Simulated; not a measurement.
# LaPb3, LDA: a self-consistent calculation at fixed positions

Program: an electronic-structure code (development build), plane waves with its own PAW datasets. The cell is a known structure type with other elements put in, at an estimated volume. It was generated, and needn't be a real material.

## Input

Lengths are in Å, energies in eV and positions fractional. Keys for the starting density, mixing and convergence are left out.

```yaml
crystal:
  lattice:
    - [5.088485, 0.0, 0.0]
    - [0.0, 5.088485, 0.0]
    - [0.0, 0.0, 5.088485]
  atoms:
    - { symbol: La, position: [0.0, 0.0, 0.0] }
    - { symbol: Pb, position: [0.0, 0.5, 0.5] }
    - { symbol: Pb, position: [0.5, 0.0, 0.5] }
    - { symbol: Pb, position: [0.5, 0.5, 0.0] }
kpoints:
  mp_grid: { grid: [4, 4, 4], shift: [0.0, 0.0, 0.0] }
magnetization:
  spin_polarized: false
scf:
  occupations: { method: fermi_dirac, width: 0.0789 }
  lower_state_search: "off"
hamiltonian:
  pseudopotentials: { kind: paw }
  xc: lda
basis:
  ecutwfc: 420
```

## Result

- Free energy: -40884.7376 eV per cell, -10221.1844 eV per atom (its zero depends on the PAW datasets)
- Energy extrapolated to zero smearing: -40884.7046 eV per cell
- Valence electrons: 53
- k-points at the start of the run: 10
- Spin: not polarised

Electrons near each atom are the smooth valence density's integral over a sphere (radii in Å: La 1.40, Pb 1.40). The spheres may overlap, only waves up to 11 Å⁻¹ are summed, and the values aren't ionic charges.

| Atom | Electrons |
|---|---|
| La 1 | 8.14 |
| Pb 2 | 12.01 |
| Pb 3 | 12.01 |
| Pb 4 | 12.01 |

Long-wave Fourier components of the smooth valence density, as its integral over the cell times exp(-iG·r), in electrons:

| h k l | d, Å | Re | Im |
|---|---|---|---|
| 0 0 1 | 5.088 | -3.62 | 0.00 |
| 0 1 0 | 5.088 | -3.62 | 0.00 |
| 1 0 0 | 5.088 | -3.62 | 0.00 |
| 0 1 1 | 3.598 | -3.72 | 0.00 |
| 0 1 -1 | 3.598 | -3.72 | 0.00 |
| 1 0 1 | 3.598 | -3.72 | 0.00 |
| 1 0 -1 | 3.598 | -3.72 | 0.00 |
| 1 1 0 | 3.598 | -3.72 | 0.00 |
| 1 -1 0 | 3.598 | -3.72 | 0.00 |
| 1 1 1 | 2.938 | 25.7 | 0.00 |
| 1 1 -1 | 2.938 | 25.7 | 0.00 |
| 1 -1 1 | 2.938 | 25.7 | 0.00 |
| 1 -1 -1 | 2.938 | 25.7 | 0.00 |
| 0 0 2 | 2.544 | 21.3 | 0.00 |

This state isn't known to be the ground state.
